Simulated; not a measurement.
# CoW2B2, a composed functional: a self-consistent calculation at fixed positions

Program: an electronic-structure code (development build), plane waves with its own PAW datasets. The cell matches entry 1510989 of the Crystallography Open Database, at 1.013 times its volume per atom.

## Input

Lengths are in Å, energies in eV and positions fractional. Keys for the starting density, mixing and convergence are left out.

```yaml
crystal:
  lattice:
    - [0.0, 0.0, 3.191055]
    - [3.55315, -2.292096, 1.595528]
    - [3.55315, 2.292096, -1.595528]
  atoms:
    - { symbol: Co, position: [0.0, 0.0, 0.0] }
    - { symbol: W, position: [0.5, 0.705, 0.705] }
    - { symbol: W, position: [0.5, 0.295, 0.295] }
    - { symbol: B, position: [0.8, 0.7, 0.3] }
    - { symbol: B, position: [0.2, 0.3, 0.7] }
kpoints:
  mp_grid: { grid: [5, 3, 3], shift: [0, 0, 0] }
magnetization:
  spin_polarized: false
scf:
  occupations: { method: fermi_dirac }
hamiltonian:
  pseudopotentials: { kind: paw }
  xc:
    exchange: hjs_pbesol
    correlation: pbesol
    exx: { coeff: 0.287, omega: 0.187 }
basis:
  ecutwfc: 420
```

## Result

The hybrid ran on the mesh above. Its free energy and density were then corrected to a 7×5×5 mesh, by adding the change that a PBEsol run showed between the two meshes.

- Free energy: -26002.6168 eV per cell, -5200.5234 eV per atom (its zero depends on the PAW datasets)
- Valence electrons: 51
- k-points at the start of the run: 16
- Spin: not polarised

Electrons near each atom are the smooth valence density's integral over a sphere (radii in Å: Co 1.39, W 1.40, B 1.15). The spheres may overlap, only waves up to 11 Å⁻¹ are summed, and the values aren't ionic charges.

| Atom | Electrons |
|---|---|
| Co 1 | 17.73 |
| W 2 | 12.70 |
| W 3 | 12.70 |
| B 4 | 3.24 |
| B 5 | 3.24 |

Long-wave Fourier components of the smooth valence density, as its integral over the cell times exp(-iG·r), in electrons:

| h k l | d, Å | Re | Im |
|---|---|---|---|
| 0 0 1 | 3.852 | 7.79 | 0.00 |
| 0 1 0 | 3.852 | 7.79 | 0.00 |
| 0 1 1 | 3.553 | 2.51 | 0.00 |
| 1 0 -1 | 2.911 | 13.8 | 0.00 |
| 1 1 0 | 2.911 | 13.8 | 0.00 |
| 1 0 0 | 2.619 | 0.23 | 0.00 |
| 1 1 -1 | 2.619 | 0.23 | 0.00 |
| 0 1 -1 | 2.292 | 19.3 | 0.00 |
| 1 1 1 | 2.108 | 17.5 | 0.00 |
| 1 0 -2 | 2.108 | 17.5 | 0.00 |
| 1 2 0 | 2.108 | 17.5 | 0.00 |
| 1 -1 -1 | 2.108 | 17.5 | 0.00 |
| 0 1 2 | 2.104 | 16.0 | 0.00 |
| 0 2 1 | 2.104 | 16.0 | 0.00 |

This state isn't known to be the ground state.
